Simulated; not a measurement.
# RuC2Ag2, r2SCAN: a self-consistent calculation at fixed positions

Program: an electronic-structure code (development build), plane waves with its own PAW datasets. The cell is a known structure type with other elements put in, then strained and with its atoms displaced. It was generated, and needn't be a real material.

## Input

Lengths are in Å, energies in eV and positions fractional. Keys for the starting density, mixing and convergence are left out.

```yaml
crystal:
  lattice:
    - [0.007144, 3.051945, -0.020354]
    - [4.546624, 0.010818, -0.029072]
    - [2.308468, 1.564869, -5.0352]
  atoms:
    - { symbol: Ru, position: [0.974613, 0.98588, 0.035732] }
    - { symbol: C, position: [0.352338, 0.888164, 0.331966] }
    - { symbol: C, position: [0.652107, 0.183155, 0.728547] }
    - { symbol: Ag, position: [0.396963, 0.399844, 0.247254] }
    - { symbol: Ag, position: [0.626185, 0.686728, 0.714268] }
kpoints:
  mp_grid: { grid: [6, 5, 4], shift: [0.5, 0.5, 0.0] }
magnetization:
  spin_polarized: false
scf:
  occupations: { method: fermi_dirac, width: 0.058 }
  lower_state_search: "off"
hamiltonian:
  pseudopotentials: { kind: paw }
  xc: r2scan
basis:
  ecutwfc: 500
```

## Result

- Free energy: -21594.7454 eV per cell, -4318.9491 eV per atom (its zero depends on the PAW datasets)
- Energy extrapolated to zero smearing: -21594.7245 eV per cell
- Valence electrons: 62
- k-points at the start of the run: 60
- Spin: not polarised

Electrons near each atom are the smooth valence density's integral over a sphere (radii in Å: Ru 1.40, C 1.06, Ag 1.40). The spheres may overlap, only waves up to 11 Å⁻¹ are summed, and the values aren't ionic charges.

| Atom | Electrons |
|---|---|
| Ru 1 | 15.24 |
| C 2 | 3.58 |
| C 3 | 3.48 |
| Ag 4 | 18.13 |
| Ag 5 | 18.11 |

Long-wave Fourier components of the smooth valence density, as its integral over the cell times exp(-iG·r), in electrons:

| h k l | d, Å | Re | Im |
|---|---|---|---|
| 0 0 1 | 5.010 | 7.41 | -2.92 |
| 0 1 1 | 4.160 | -6.37 | 0.28 |
| 0 1 0 | 4.120 | -2.61 | 5.29 |
| 1 0 1 | 2.930 | -7.40 | -0.74 |
| 1 0 0 | 2.909 | -11.8 | 2.89 |
| 0 1 2 | 2.708 | 22.8 | -1.38 |
| 0 1 -1 | 2.675 | 22.3 | -4.65 |
| 1 1 1 | 2.539 | 26.2 | -3.12 |
| 1 -1 0 | 2.528 | 25.6 | 4.09 |
| 0 0 2 | 2.505 | -16.0 | -7.55 |
| 1 1 2 | 2.282 | 4.74 | -1.68 |
| 0 2 1 | 2.273 | 27.1 | -10.2 |
| 1 0 2 | 2.268 | 26.1 | -0.18 |
| 1 -1 1 | 2.261 | 2.57 | -2.70 |

This state isn't known to be the ground state.
